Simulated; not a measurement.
# Ga2Ge2Li2, r2SCAN: a self-consistent calculation at fixed positions

Program: an electronic-structure code (development build), plane waves with its own PAW datasets. The cell is strained, with displaced atoms. It was generated, and needn't be a real material.

## Input

Lengths are in Å, energies in eV and positions fractional. Keys for the starting density, mixing and convergence are left out.

```yaml
crystal:
  lattice:
    - [4.186468, 0.023996, 0.044612]
    - [-2.072453, 3.550501, -0.006099]
    - [0.07248, 0.030406, 6.756523]
  atoms:
    - { symbol: Ga, position: [0.341179, 0.710157, 0.06053] }
    - { symbol: Ga, position: [0.668694, 0.367511, 0.582883] }
    - { symbol: Ge, position: [0.318222, 0.683159, 0.457687] }
    - { symbol: Ge, position: [0.699779, 0.392594, 0.929958] }
    - { symbol: Li, position: [0.054104, 0.994706, 0.237115] }
    - { symbol: Li, position: [0.986842, 0.976085, 0.757524] }
kpoints:
  mp_grid: { grid: [5, 5, 3], shift: [0.0, 0.0, 0.5] }
magnetization:
  spin_polarized: false
scf:
  occupations: { method: fermi_dirac }
  lower_state_search: "off"
hamiltonian:
  pseudopotentials: { kind: paw }
  xc: r2scan
basis:
  ecutwfc: 500
```

## Result

- Free energy: -16597.8982 eV per cell, -2766.3164 eV per atom (its zero depends on the PAW datasets)
- Energy extrapolated to zero smearing: -16597.8886 eV per cell
- Valence electrons: 60
- k-points at the start of the run: 38
- Spin: not polarised

Electrons near each atom are the smooth valence density's integral over a sphere (radii in Å: Ga 1.40, Ge 1.40, Li 1.40). The spheres may overlap, only waves up to 11 Å⁻¹ are summed, and the values aren't ionic charges.

| Atom | Electrons |
|---|---|
| Ga 1 | 12.18 |
| Ga 2 | 12.33 |
| Ge 3 | 13.10 |
| Ge 4 | 13.25 |
| Li 5 | 2.73 |
| Li 6 | 2.85 |

Long-wave Fourier components of the smooth valence density, as the integral over the cell of the density times exp(-iG·r), in electrons:

| h k l | d, Å | Re | Im |
|---|---|---|---|
| 0 0 1 | 6.755 | 0.28 | 3.61 |
| 1 0 0 | 3.627 | -14.2 | 0.26 |
| 1 -1 0 | 3.591 | -16.9 | -5.08 |
| 0 1 0 | 3.562 | -17.8 | 5.75 |
| 0 0 2 | 3.378 | 23.6 | -1.91 |
| 1 0 1 | 3.227 | -13.7 | 2.52 |
| 1 -1 1 | 3.189 | 12.5 | -0.42 |
| 1 0 -1 | 3.165 | 15.0 | 3.48 |
| 0 1 1 | 3.163 | 12.1 | -4.58 |
| 1 -1 -1 | 3.153 | -12.3 | -3.02 |
| 0 1 -1 | 3.139 | -11.2 | 4.52 |
| 1 0 2 | 2.501 | -14.2 | 0.01 |
| 1 -1 2 | 2.477 | -14.9 | 2.31 |
| 0 1 2 | 2.462 | -14.2 | 4.68 |

This state isn't known to be the ground state.
